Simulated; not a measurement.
# K2Sn2As2, PBE: a self-consistent calculation at fixed positions

Program: an electronic-structure code (development build), plane waves with its own PAW datasets. The cell matches entry 1008518 of the Crystallography Open Database, at 0.978 times its volume per atom.

## Input

Lengths are in Å, energies in eV and positions fractional. Keys for the starting density, mixing and convergence are left out.

```yaml
crystal:
  lattice:
    - [4.071542, 0.0, 0.0]
    - [-2.035771, 3.526063, 0.0]
    - [0.0, 0.0, 12.72084]
  atoms:
    - { symbol: K, position: [0.3333, 0.6667, 0.0] }
    - { symbol: K, position: [0.6666, 0.3333, 0.5] }
    - { symbol: Sn, position: [0.0, 0.0, 0.2823] }
    - { symbol: Sn, position: [0.0, 0.0, 0.7823] }
    - { symbol: As, position: [0.3333, 0.6667, 0.6795] }
    - { symbol: As, position: [0.6666, 0.3333, 0.1795] }
kpoints:
  mp_grid: { grid: [5, 5, 2], shift: [0.0, 0.0, 0.5] }
magnetization:
  spin_polarized: false
scf:
  occupations: { method: fermi_dirac }
  lower_state_search: "off"
hamiltonian:
  pseudopotentials: { kind: paw }
  xc: pbe
basis:
  ecutwfc: 420
```

## Result

- Free energy: -24838.5422 eV per cell, -4139.7570 eV per atom (its zero depends on the PAW datasets)
- Energy extrapolated to zero smearing: -24838.5414 eV per cell
- Valence electrons: 76
- k-points at the start of the run: 15
- Spin: not polarised

Electrons near each atom are the smooth valence density's integral over a sphere (radii in Å: K 1.40, Sn 1.40, As 1.40). The spheres may overlap, only waves up to 11 Å⁻¹ are summed, and the values aren't ionic charges.

| Atom | Electrons |
|---|---|
| K 1 | 7.86 |
| K 2 | 7.86 |
| Sn 3 | 12.26 |
| Sn 4 | 12.26 |
| As 5 | 14.10 |
| As 6 | 14.10 |

Long-wave Fourier components of the smooth valence density, as its integral over the cell times exp(-iG·r), in electrons:

| h k l | d, Å | Re | Im |
|---|---|---|---|
| 0 0 2 | 6.360 | -24.3 | -11.5 |
| 0 1 0 | 3.526 | 1.70 | 0.00 |
| 1 0 0 | 3.526 | 1.69 | -0.01 |
| 1 -1 0 | 3.526 | 1.69 | -0.01 |
| 0 1 1 | 3.398 | -17.1 | 1.56 |
| 0 1 -1 | 3.398 | 17.1 | 1.56 |
| 1 0 1 | 3.398 | 17.1 | -1.55 |
| 1 0 -1 | 3.398 | -17.1 | -1.56 |
| 1 -1 1 | 3.398 | -17.1 | 1.55 |
| 1 -1 -1 | 3.398 | 17.1 | 1.56 |
| 0 0 4 | 3.180 | 17.8 | 7.99 |
| 0 1 2 | 3.084 | -14.0 | 14.7 |
| 0 1 -2 | 3.084 | -14.0 | -14.7 |
| 1 0 2 | 3.084 | -14.0 | 14.7 |

This state isn't known to be the ground state.
